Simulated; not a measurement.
# CaAl2Ge2MgK2H4, a composed functional: a self-consistent calculation at fixed positions

Program: an electronic-structure code (development build), plane waves with its own PAW datasets. The cell is a stack of two films. It was generated, and needn't be a real material.

## Input

Lengths are in Å, energies in eV and positions fractional. Keys for the starting density, mixing and convergence are left out.

```yaml
crystal:
  lattice:
    - [7.119861, 0.171272, -0.092717]
    - [0.445947, -3.935844, 0.117238]
    - [-0.106999, -0.258942, 8.393543]
  atoms:
    - { symbol: Ca, position: [0.885584, 0.965753, 0.371001] }
    - { symbol: Al, position: [0.505581, 0.974727, 0.070931] }
    - { symbol: Al, position: [0.253347, 0.459235, 0.216699] }
    - { symbol: Ge, position: [0.142697, 0.959444, 0.070587] }
    - { symbol: Ge, position: [0.627641, 0.468275, 0.225014] }
    - { symbol: Mg, position: [0.018696, 0.056723, 0.843321] }
    - { symbol: K, position: [0.207651, 0.470118, 0.55202] }
    - { symbol: K, position: [0.668339, 0.73133, 0.681724] }
    - { symbol: H, position: [0.756134, 0.189232, 0.906696] }
    - { symbol: H, position: [0.287421, 0.920803, 0.779882] }
    - { symbol: H, position: [0.937514, 0.09271, 0.611179] }
    - { symbol: H, position: [0.017126, 0.559673, 0.841859] }
kpoints:
  mp_grid: { grid: [3, 5, 2], shift: [0.0, 0.5, 0.0] }
magnetization:
  spin_polarized: false
scf:
  occupations: { method: fermi_dirac }
  lower_state_search: "off"
hamiltonian:
  pseudopotentials: { kind: paw }
  xc:
    exchange: { pbe: { weight: 1.0, kappa: 0.69, mu: 0.1335 } }
    correlation: lda
basis:
  ecutwfc: 420
```

## Result

- Free energy: -16519.8473 eV per cell, -1376.6539 eV per atom (its zero depends on the PAW datasets)
- Energy extrapolated to zero smearing: -16519.8044 eV per cell
- Valence electrons: 76
- k-points at the start of the run: 16
- Spin: not polarised

Electrons near each atom are the smooth valence density's integral over a sphere (radii in Å: Ca 1.40, Al 1.40, Ge 1.40, Mg 1.40, K 1.40, H 0.66). The spheres may overlap, only waves up to 11 Å⁻¹ are summed, and the values aren't ionic charges.

| Atom | Electrons |
|---|---|
| Ca 1 | 8.52 |
| Al 2 | 2.01 |
| Al 3 | 2.19 |
| Ge 4 | 13.27 |
| Ge 5 | 13.07 |
| Mg 6 | 9.42 |
| K 7 | 7.91 |
| K 8 | 7.85 |
| H 9 | 0.62 |
| H 10 | 0.62 |
| H 11 | 0.69 |
| H 12 | 0.66 |

Long-wave Fourier components of the smooth valence density, as its integral over the cell times exp(-iG·r), in electrons:

| h k l | d, Å | Re | Im |
|---|---|---|---|
| 0 0 1 | 8.380 | 5.61 | -8.04 |
| 1 0 0 | 7.091 | 12.4 | 1.22 |
| 1 0 -1 | 5.500 | -0.12 | -15.1 |
| 1 0 1 | 5.330 | 8.56 | -0.02 |
| 0 0 2 | 4.190 | -7.72 | -6.89 |
| 0 1 0 | 3.940 | 8.11 | 3.53 |
| 1 0 -2 | 3.659 | 18.5 | -29.1 |
| 0 1 1 | 3.653 | 10.4 | 4.54 |
| 1 1 0 | 3.584 | 20.9 | -8.66 |
| 1 0 2 | 3.558 | 3.08 | -7.30 |
| 2 0 0 | 3.546 | -2.76 | -23.4 |
| 0 1 -1 | 3.484 | 15.5 | -7.68 |
| 1 1 1 | 3.343 | 13.4 | -27.4 |
| 1 -1 0 | 3.320 | 24.7 | -4.77 |

This state isn't known to be the ground state.
